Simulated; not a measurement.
# LaSi2Co2, a composed functional: a self-consistent calculation at fixed positions

Program: an electronic-structure code (development build), plane waves with its own PAW datasets. The cell matches entry 1521864 of the Crystallography Open Database, at 0.996 times its volume per atom.

## Input

Lengths are in Å, energies in eV and positions fractional. Keys for the starting density, mixing and convergence are left out.

```yaml
crystal:
  lattice:
    - [-2.00601566, 2.00601566, 5.03251315]
    - [2.00601566, -2.00601566, 5.03251315]
    - [2.00601566, 2.00601566, -5.03251315]
  atoms:
    - { symbol: La, position: [0.0, 0.0, 0.0] }
    - { symbol: Si, position: [0.38, 0.38, 0.0] }
    - { symbol: Si, position: [0.62, 0.62, 0.0] }
    - { symbol: Co, position: [0.75, 0.25, 0.5], spin: 3.0 }
    - { symbol: Co, position: [0.25, 0.75, 0.5], spin: -3.0 }
kpoints:
  mp_grid: { grid: [5, 5, 6], shift: [0, 0, 0] }
magnetization:
  spin_polarized: true
scf:
  occupations: { method: fermi_dirac, width: 0.0616 }
hamiltonian:
  pseudopotentials: { kind: paw }
  xc: { exchange: pbesol, correlation: pbesol, exx: { coeff: 0.092 } }
basis:
  ecutwfc: 420
```

## Result

- Free energy: -17612.6479 eV per cell, -3522.5296 eV per atom (its zero depends on the PAW datasets)
- Energy extrapolated to zero smearing: -17612.6379 eV per cell
- Valence electrons: 53
- k-points at the start of the run: 48
- Spin: collinear
- Total spin moment of the cell: about 0.0 μB

Electrons near each atom are the smooth valence density's integral over a sphere (radii in Å: La 1.40, Si 1.40, Co 1.39). The spheres may overlap, only waves up to 11 Å⁻¹ are summed, and the values aren't ionic charges. The spin moments are the program's own, from other spheres that don't overlap.

| Atom | Electrons | Spin moment, μB |
|---|---|---|
| La 1 | 8.30 | 0.00 |
| Si 2 | 3.67 | 0.00 |
| Si 3 | 3.67 | 0.00 |
| Co 4 | 16.77 | 0.78 |
| Co 5 | 16.77 | -0.78 |

Long-wave Fourier components of the smooth valence density, as its integral over the cell times exp(-iG·r), in electrons:

| h k l | d, Å | Re | Im |
|---|---|---|---|
| 1 1 -1 | 5.032 | -22.6 | 0.00 |
| 0 1 0 | 3.727 | 2.96 | 0.00 |
| 0 1 -1 | 3.727 | 2.96 | 0.00 |
| 1 0 0 | 3.727 | 2.96 | 0.00 |
| 1 0 -1 | 3.727 | 2.96 | 0.00 |
| 0 0 1 | 2.837 | -19.1 | 0.00 |
| 1 -1 0 | 2.837 | -19.2 | 0.00 |
| 1 2 -2 | 2.574 | 3.72 | 0.00 |
| 1 2 -1 | 2.574 | 3.72 | 0.00 |
| 2 1 -2 | 2.574 | 3.72 | 0.00 |
| 2 1 -1 | 2.574 | 3.72 | 0.00 |
| 2 2 -2 | 2.516 | 24.2 | 0.00 |
| 0 2 -1 | 2.471 | 25.1 | 0.00 |
| 1 1 0 | 2.471 | 25.1 | 0.00 |

This state isn't known to be the ground state.
